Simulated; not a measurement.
# Cu2Ni4O8, r2SCAN: a self-consistent calculation at fixed positions

Program: an electronic-structure code (development build), plane waves with its own PAW datasets. The cell is a known structure type with other elements put in, at an estimated volume. It was generated, and needn't be a real material.

## Input

Lengths are in Å, energies in eV and positions fractional. Keys for the starting density, mixing and convergence are left out.

```yaml
crystal:
  lattice:
    - [-3.014228, 3.014228, 3.856178]
    - [3.014228, -3.014228, 3.856178]
    - [3.014228, 3.014228, -3.856178]
  atoms:
    - { symbol: Cu, position: [0.125, 0.875, 0.25] }
    - { symbol: Cu, position: [0.875, 0.125, 0.75] }
    - { symbol: Ni, position: [0.0, 0.5, 0.5] }
    - { symbol: Ni, position: [0.5, 0.5, 0.5] }
    - { symbol: Ni, position: [0.5, 0.5, 0.0] }
    - { symbol: Ni, position: [0.5, 0.0, 0.0] }
    - { symbol: O, position: [0.7106, 0.2413, 0.4693] }
    - { symbol: O, position: [0.2413, 0.272, 0.5307] }
    - { symbol: O, position: [0.272, 0.2413, 0.0307] }
    - { symbol: O, position: [0.2413, 0.7106, 0.9693] }
    - { symbol: O, position: [0.2894, 0.7587, 0.5307] }
    - { symbol: O, position: [0.7587, 0.2894, 0.0307] }
    - { symbol: O, position: [0.728, 0.7587, 0.9693] }
    - { symbol: O, position: [0.7587, 0.728, 0.4693] }
kpoints:
  mp_grid: { grid: [4, 4, 4], shift: [0.0, 0.0, 0.0] }
magnetization:
  spin_polarized: false
scf:
  occupations: { method: fermi_dirac }
  lower_state_search: "off"
hamiltonian:
  pseudopotentials: { kind: paw }
  xc: r2scan
basis:
  ecutwfc: 500
```

## Result

- Free energy: -41183.9043 eV per cell, -2941.7075 eV per atom (its zero depends on the PAW datasets)
- Energy extrapolated to zero smearing: -41183.7514 eV per cell
- Valence electrons: 158
- k-points at the start of the run: 13
- Spin: not polarised

Electrons near each atom are the smooth valence density's integral over a sphere (radii in Å: Cu 1.40, Ni 1.38, O 0.95). The spheres may overlap, only waves up to 11 Å⁻¹ are summed, and the values aren't ionic charges.

| Atom | Electrons |
|---|---|
| Cu 1 | 19.15 |
| Cu 2 | 19.15 |
| Ni 3 | 17.98 |
| Ni 4 | 17.98 |
| Ni 5 | 17.98 |
| Ni 6 | 17.98 |
| O 7 | 5.64 |
| O 8 | 5.64 |
| O 9 | 5.64 |
| O 10 | 5.64 |
| O 11 | 5.64 |
| O 12 | 5.64 |
| O 13 | 5.64 |
| O 14 | 5.64 |

Long-wave Fourier components of the smooth valence density, as its integral over the cell times exp(-iG·r), in electrons:

| h k l | d, Å | Re | Im |
|---|---|---|---|
| 0 1 0 | 4.750 | -10.6 | 0.00 |
| 0 1 -1 | 4.750 | 10.6 | 0.00 |
| 1 0 0 | 4.750 | -10.6 | 0.00 |
| 1 0 -1 | 4.750 | -10.6 | 0.00 |
| 1 -1 1 | 3.014 | -30.3 | 0.00 |
| 1 -1 -1 | 3.014 | 30.3 | 0.00 |
| 0 2 -1 | 2.860 | -27.6 | 0.00 |
| 1 1 0 | 2.860 | 27.6 | 0.00 |
| 1 1 -2 | 2.860 | -27.6 | 0.00 |
| 2 0 -1 | 2.860 | 27.6 | 0.00 |
| 0 1 1 | 2.545 | 39.8 | 0.00 |
| 0 1 -2 | 2.545 | -39.8 | 0.00 |
| 1 0 1 | 2.545 | -39.8 | 0.00 |
| 1 0 -2 | 2.545 | -39.8 | 0.00 |

This state isn't known to be the ground state.
